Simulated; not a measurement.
# Ge4Ce2Ni2, r2SCAN: a self-consistent calculation at fixed positions

Program: an electronic-structure code (development build), plane waves with its own PAW datasets. The cell matches entry 1528026 of the Crystallography Open Database, at 1.037 times its volume per atom.

## Input

Lengths are in Å, energies in eV and positions fractional. Keys for the starting density, mixing and convergence are left out.

```yaml
crystal:
  lattice:
    - [2.14530405, 8.47889017, 0.0]
    - [2.14530405, -8.47889017, 0.0]
    - [0.0, 0.0, -4.25143879]
  atoms:
    - { symbol: Ge, position: [0.4572, 0.5428, 0.75] }
    - { symbol: Ge, position: [0.5428, 0.4572, 0.25] }
    - { symbol: Ce, position: [0.1087, 0.8913, 0.75], spin: 1.0 }
    - { symbol: Ce, position: [0.8913, 0.1087, 0.25], spin: -1.0 }
    - { symbol: Ge, position: [0.7483, 0.2517, 0.75] }
    - { symbol: Ge, position: [0.2517, 0.7483, 0.25] }
    - { symbol: Ni, position: [0.3179, 0.6821, 0.75], spin: 2.0 }
    - { symbol: Ni, position: [0.6821, 0.3179, 0.25], spin: -2.0 }
kpoints:
  mp_grid: { grid: [4, 4, 4], shift: [0.5, 0.5, 0.5] }
magnetization:
  spin_polarized: true
scf:
  occupations: { method: fermi_dirac, width: 0.1411 }
hamiltonian:
  pseudopotentials: { kind: paw }
  xc: r2scan
basis:
  ecutwfc: 500
```

## Result

- Free energy: -42087.9155 eV per cell, -5260.9894 eV per atom (its zero depends on the PAW datasets)
- Energy extrapolated to zero smearing: -42087.7086 eV per cell
- Valence electrons: 116
- k-points at the start of the run: 12
- Spin: collinear
- Total spin moment of the cell: about 0.0 μB

Electrons near each atom are the smooth valence density's integral over a sphere (radii in Å: Ge 1.40, Ce 1.40, Ni 1.38). The spheres may overlap, only waves up to 11 Å⁻¹ are summed, and the values aren't ionic charges. The spin moments are the program's own, from other spheres that don't overlap.

| Atom | Electrons | Spin moment, μB |
|---|---|---|
| Ge 1 | 13.11 | 0.01 |
| Ge 2 | 13.11 | -0.01 |
| Ce 3 | 9.31 | 0.90 |
| Ce 4 | 9.31 | -0.90 |
| Ge 5 | 13.17 | 0.00 |
| Ge 6 | 13.17 | 0.00 |
| Ni 7 | 17.99 | -0.03 |
| Ni 8 | 17.99 | 0.03 |

Long-wave Fourier components of the smooth valence density, as its integral over the cell times exp(-iG·r), in electrons:

| h k l | d, Å | Re | Im |
|---|---|---|---|
| 1 -1 0 | 8.479 | -22.3 | 0.00 |
| 2 -2 0 | 4.239 | 16.2 | 0.00 |
| 0 1 0 | 4.160 | -24.0 | 0.00 |
| 1 0 0 | 4.160 | -24.0 | 0.00 |
| 1 -1 1 | 3.800 | -21.1 | 0.00 |
| 1 -1 -1 | 3.800 | 21.1 | 0.00 |
| 1 -2 0 | 3.418 | 8.97 | 0.00 |
| 2 -1 0 | 3.418 | 8.97 | 0.00 |
| 2 -2 1 | 3.002 | 12.7 | 0.00 |
| 2 -2 -1 | 3.002 | -12.7 | 0.00 |
| 0 1 1 | 2.973 | -16.2 | 0.00 |
| 0 1 -1 | 2.973 | 16.2 | 0.00 |
| 1 0 1 | 2.973 | 16.2 | 0.00 |
| 1 0 -1 | 2.973 | -16.2 | 0.00 |

This state isn't known to be the ground state. An open f shell has many self-consistent states, and a run often ends in a higher one.
